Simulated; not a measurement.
# B2Pd6Nd2, r2SCAN +U: a self-consistent calculation at fixed positions

Program: an electronic-structure code (development build), plane waves with its own PAW datasets. The cell matches entry 1511260 of the Crystallography Open Database, at 1.042 times its volume per atom.

## Input

Lengths are in Å, energies in eV and positions fractional. Keys for the starting density, mixing and convergence are left out.

```yaml
crystal:
  lattice:
    - [8.48899532, 0.0, 0.0]
    - [0.0, 4.24449766, 0.0]
    - [0.0, 0.0, 4.24449766]
  atoms:
    - { symbol: B, position: [0.25, 0.5, 0.5], spin: 0.0 }
    - { symbol: B, position: [0.75, 0.5, 0.5], spin: 0.0 }
    - { symbol: Pd, position: [0.0, 0.5, 0.5], spin: 0.7 }
    - { symbol: Pd, position: [0.5, 0.5, 0.5], spin: 0.7 }
    - { symbol: Pd, position: [0.25, 0.0, 0.5], spin: 0.7 }
    - { symbol: Pd, position: [0.75, 0.0, 0.5], spin: 0.7 }
    - { symbol: Pd, position: [0.25, 0.5, 0.0], spin: 0.7 }
    - { symbol: Pd, position: [0.75, 0.5, 0.0], spin: 0.7 }
    - { symbol: Nd, position: [0.0, 0.0, 0.0], spin: 2.1 }
    - { symbol: Nd, position: [0.5, 0.0, 0.0], spin: 2.1 }
  symmetry: { detect: false, time_reversal: true }
kpoints:
  mp_grid: { grid: [2, 4, 4], shift: [0.5, 0.5, 0.5] }
magnetization:
  spin_polarized: true
scf:
  occupations: { method: fermi_dirac }
hamiltonian:
  pseudopotentials: { kind: paw }
  xc: r2scan
  hubbard:
    projectors: all-electron-ortho-atomic
    sites:
      - { species: Nd, l: f, u_eff: 2.24 }
      - { species: Pd, l: d, u_eff: 1.35 }
basis:
  ecutwfc: 500
```

## Result

- Free energy: -56920.1325 eV per cell, -5692.0132 eV per atom (its zero depends on the PAW datasets)
- Energy extrapolated to zero smearing: -56920.0006 eV per cell
- Valence electrons: 142
- k-points at the start of the run: 16
- Spin: collinear
- Total spin moment of the cell: about 6.7 μB

Electrons near each atom are the smooth valence density's integral over a sphere (radii in Å: B 1.15, Pd 1.40, Nd 1.40). The spheres may overlap, only waves up to 11 Å⁻¹ are summed, and the values aren't ionic charges. The spin moments are the program's own, from other spheres that don't overlap.

| Atom | Electrons | Spin moment, μB |
|---|---|---|
| B 1 | 3.18 | 0.03 |
| B 2 | 3.18 | 0.03 |
| Pd 3 | 17.65 | 0.03 |
| Pd 4 | 17.65 | 0.03 |
| Pd 5 | 17.65 | 0.03 |
| Pd 6 | 17.65 | 0.03 |
| Pd 7 | 17.65 | 0.03 |
| Pd 8 | 17.65 | 0.03 |
| Nd 9 | 11.52 | 3.07 |
| Nd 10 | 11.52 | 3.07 |

Long-wave Fourier components of the smooth valence density, as its integral over the cell times exp(-iG·r), in electrons:

| h k l | d, Å | Re | Im |
|---|---|---|---|
| 0 0 1 | 4.245 | -14.5 | 0.00 |
| 0 1 0 | 4.245 | -14.5 | 0.00 |
| 2 0 0 | 4.245 | -14.5 | 0.00 |
| 0 1 1 | 3.001 | -7.80 | 0.00 |
| 0 1 -1 | 3.001 | -7.80 | 0.00 |
| 2 0 1 | 3.001 | -7.80 | 0.00 |
| 2 0 -1 | 3.001 | -7.80 | 0.00 |
| 2 1 0 | 3.001 | -7.80 | 0.00 |
| 2 -1 0 | 3.001 | -7.80 | 0.00 |
| 2 1 1 | 2.451 | 65.7 | 0.00 |
| 2 1 -1 | 2.451 | 65.7 | 0.00 |
| 2 -1 1 | 2.451 | 65.7 | 0.00 |
| 2 -1 -1 | 2.451 | 65.7 | 0.00 |
| 0 0 2 | 2.122 | 56.7 | 0.00 |

This state isn't known to be the ground state. An open f shell has many self-consistent states, and a run often ends in a higher one.
